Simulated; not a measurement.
# Te6Cr2Ge2, a composed functional: a self-consistent calculation at fixed positions

Program: an electronic-structure code (development build), plane waves with its own PAW datasets. The cell is strained, with displaced atoms. It was generated, and needn't be a real material.

## Input

Lengths are in Å, energies in eV and positions fractional. Keys for the starting density, mixing and convergence are left out.

```yaml
crystal:
  lattice:
    - [6.834342, 0.025002, 0.027668]
    - [-3.395519, 5.886049, -0.029274]
    - [-3.382262, 1.93584, 6.766526]
  atoms:
    - { symbol: Te, position: [0.883411, 0.734348, 0.707268] }
    - { symbol: Te, position: [0.292509, 0.493664, 0.723554] }
    - { symbol: Te, position: [0.520259, 0.038775, 0.760312] }
    - { symbol: Te, position: [0.147892, 0.28801, 0.292193] }
    - { symbol: Te, position: [0.742915, 0.556949, 0.243239] }
    - { symbol: Te, position: [0.455624, 0.92715, 0.248276] }
    - { symbol: Cr, position: [0.300513, 0.647693, 0.987029] }
    - { symbol: Cr, position: [0.602626, 0.279885, 0.994719] }
    - { symbol: Ge, position: [0.011739, 0.879074, 0.152512] }
    - { symbol: Ge, position: [0.912269, 0.003432, 0.832208] }
kpoints:
  mp_grid: { grid: [3, 3, 3], shift: [0.5, 0.5, 0.0] }
magnetization:
  spin_polarized: false
scf:
  occupations: { method: fermi_dirac }
  lower_state_search: "off"
hamiltonian:
  pseudopotentials: { kind: paw }
  xc: { exchange: r2scan, correlation: pbesol }
basis:
  ecutwfc: 500
```

## Result

- Free energy: -57409.7361 eV per cell, -5740.9736 eV per atom (its zero depends on the PAW datasets)
- Energy extrapolated to zero smearing: -57409.5417 eV per cell
- Valence electrons: 152
- k-points at the start of the run: 14
- Spin: not polarised

Electrons near each atom are the smooth valence density's integral over a sphere (radii in Å: Te 1.40, Cr 1.40, Ge 1.40). The spheres may overlap, only waves up to 11 Å⁻¹ are summed, and the values aren't ionic charges.

| Atom | Electrons |
|---|---|
| Te 1 | 14.22 |
| Te 2 | 14.07 |
| Te 3 | 14.21 |
| Te 4 | 14.02 |
| Te 5 | 14.45 |
| Te 6 | 14.19 |
| Cr 7 | 13.11 |
| Cr 8 | 13.14 |
| Ge 9 | 13.58 |
| Ge 10 | 13.33 |

Long-wave Fourier components of the smooth valence density, as the integral over the cell of the density times exp(-iG·r), in electrons:

| h k l | d, Å | Re | Im |
|---|---|---|---|
| 0 0 1 | 6.785 | 30.9 | 1.87 |
| 1 0 0 | 5.702 | -3.21 | -2.12 |
| 0 1 0 | 5.673 | 6.14 | 13.1 |
| 1 -1 -1 | 5.647 | 5.93 | -4.99 |
| 1 -1 0 | 5.122 | 5.39 | -2.51 |
| 1 0 -1 | 5.115 | -2.54 | 4.42 |
| 0 1 1 | 5.092 | 1.18 | 7.10 |
| 1 0 1 | 3.871 | -8.98 | -1.28 |
| 0 1 -1 | 3.863 | 8.12 | -1.91 |
| 1 -1 -2 | 3.834 | 4.37 | 1.38 |
| 1 1 0 | 3.419 | -1.69 | 21.8 |
| 2 -1 -1 | 3.417 | 21.2 | 10.4 |
| 1 -2 -1 | 3.397 | 5.08 | -15.6 |
| 0 0 2 | 3.393 | -47.1 | -1.71 |

This state isn't known to be the ground state. Spin polarisation was switched off, and a magnetic state may lie much lower.
